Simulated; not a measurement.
# Si2Se4, Hartree-Fock: a self-consistent calculation at fixed positions

Program: an electronic-structure code (development build), plane waves with its own PAW datasets. The cell is strained, with displaced atoms. It was generated, and needn't be a real material.

## Input

Lengths are in Å, energies in eV and positions fractional. Keys for the starting density, mixing and convergence are left out.

```yaml
crystal:
  lattice:
    - [0.025368, -0.137618, 5.647518]
    - [4.616272, -3.118231, 2.915257]
    - [4.456318, 2.901273, -2.873336]
  atoms:
    - { symbol: Si, position: [0.247765, 0.002556, 0.001127] }
    - { symbol: Si, position: [0.743154, 0.996186, 0.993999] }
    - { symbol: Se, position: [0.206293, 0.915506, 0.343323] }
    - { symbol: Se, position: [0.759546, 0.099049, 0.656191] }
    - { symbol: Se, position: [0.291509, 0.326855, 0.9033] }
    - { symbol: Se, position: [0.712225, 0.6823, 0.08735] }
kpoints:
  mp_grid: { grid: [3, 2, 2], shift: [0, 0, 0] }
magnetization:
  spin_polarized: false
scf:
  occupations: { method: gaussian, width: 0.0164 }
hamiltonian:
  pseudopotentials: { kind: paw }
  xc: hf
basis:
  ecutwfc: 420
```

## Result

The hybrid ran on the mesh above. Its free energy and density were then corrected to a 5×4×4 mesh, by adding the change that a PBE run showed between the two meshes.

- Free energy: -22968.5312 eV per cell, -3828.0885 eV per atom (its zero depends on the PAW datasets)
- Valence electrons: 72
- k-points at the start of the run: 8
- Spin: not polarised

Electrons near each atom are the smooth valence density's integral over a sphere (radii in Å: Si 1.40, Se 1.40). The spheres may overlap, only waves up to 11 Å⁻¹ are summed, and the values aren't ionic charges.

| Atom | Electrons |
|---|---|
| Si 1 | 4.01 |
| Si 2 | 4.44 |
| Se 3 | 15.34 |
| Se 4 | 15.38 |
| Se 5 | 15.40 |
| Se 6 | 15.46 |

Long-wave Fourier components of the smooth valence density, as its integral over the cell times exp(-iG·r), in electrons:

| h k l | d, Å | Re | Im |
|---|---|---|---|
| 0 1 0 | 5.036 | 15.7 | -0.71 |
| 0 0 1 | 4.827 | 12.2 | 0.71 |
| 1 1 0 | 4.806 | -2.49 | 1.98 |
| 1 0 -1 | 4.774 | -0.29 | 2.92 |
| 0 1 1 | 4.532 | 7.36 | 0.06 |
| 1 1 -1 | 4.170 | -1.29 | 0.92 |
| 1 0 0 | 3.974 | -2.10 | 0.56 |
| 1 2 0 | 3.129 | 42.1 | -1.04 |
| 1 -1 -1 | 3.028 | 41.8 | 3.02 |
| 1 0 -2 | 3.011 | -42.7 | -0.67 |
| 1 1 1 | 2.950 | -42.8 | -1.08 |
| 0 1 -1 | 2.936 | -35.9 | 1.94 |
| 2 1 -1 | 2.821 | 40.4 | 1.72 |
| 0 2 1 | 2.739 | -7.06 | -0.39 |

This state isn't known to be the ground state.
